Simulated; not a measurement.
# S6CaPb, a composed functional: a self-consistent calculation at fixed positions

Program: an electronic-structure code (development build), plane waves with its own PAW datasets. The cell is a known structure type with other elements put in, at an estimated volume. It was generated, and needn't be a real material.

## Input

Lengths are in Å, energies in eV and positions fractional. Keys for the starting density, mixing and convergence are left out.

```yaml
crystal:
  lattice:
    - [0.0, 4.896663, 4.896663]
    - [4.896663, 0.0, 4.896663]
    - [4.896663, 4.896663, 0.0]
  atoms:
    - { symbol: S, position: [0.75, 0.25, 0.25] }
    - { symbol: S, position: [0.25, 0.75, 0.25] }
    - { symbol: S, position: [0.25, 0.75, 0.75] }
    - { symbol: S, position: [0.75, 0.25, 0.75] }
    - { symbol: S, position: [0.25, 0.25, 0.75] }
    - { symbol: S, position: [0.75, 0.75, 0.25] }
    - { symbol: Ca, position: [0.5, 0.5, 0.5] }
    - { symbol: Pb, position: [0.0, 0.0, 0.0] }
kpoints:
  mp_grid: { grid: [3, 3, 3], shift: [0.0, 0.0, 0.0] }
magnetization:
  spin_polarized: false
scf:
  occupations: { method: fermi_dirac }
  lower_state_search: "off"
hamiltonian:
  pseudopotentials: { kind: paw }
  xc: { exchange: r2scan, correlation: pbesol }
basis:
  ecutwfc: 500
```

## Result

- Free energy: -19205.9038 eV per cell, -2400.7380 eV per atom (its zero depends on the PAW datasets)
- Energy extrapolated to zero smearing: -19205.7313 eV per cell
- Valence electrons: 60
- k-points at the start of the run: 4
- Spin: not polarised

Electrons near each atom are the smooth valence density's integral over a sphere (radii in Å: S 1.32, Ca 1.40, Pb 1.40). The spheres may overlap, only waves up to 11 Å⁻¹ are summed, and the values aren't ionic charges.

| Atom | Electrons |
|---|---|
| S 1 | 5.16 |
| S 2 | 5.16 |
| S 3 | 5.16 |
| S 4 | 5.16 |
| S 5 | 5.16 |
| S 6 | 5.16 |
| Ca 7 | 9.07 |
| Pb 8 | 12.30 |

Long-wave Fourier components of the smooth valence density, as its integral over the cell times exp(-iG·r), in electrons:

| h k l | d, Å | Re | Im |
|---|---|---|---|
| 0 0 1 | 5.654 | 3.08 | 0.00 |
| 0 1 0 | 5.654 | 3.08 | 0.00 |
| 1 0 0 | 5.654 | 3.08 | 0.00 |
| 1 1 1 | 5.654 | 3.08 | 0.00 |
| 0 1 1 | 4.897 | 26.8 | 0.00 |
| 1 0 1 | 4.897 | 26.8 | 0.00 |
| 1 1 0 | 4.897 | 26.8 | 0.00 |
| 0 1 -1 | 3.462 | 8.39 | 0.00 |
| 1 0 -1 | 3.462 | 8.39 | 0.00 |
| 1 1 2 | 3.462 | 8.39 | 0.00 |
| 1 2 1 | 3.462 | 8.39 | 0.00 |
| 1 -1 0 | 3.462 | 8.39 | 0.00 |
| 2 1 1 | 3.462 | 8.39 | 0.00 |
| 1 1 -1 | 2.953 | 1.78 | 0.00 |

This state isn't known to be the ground state.
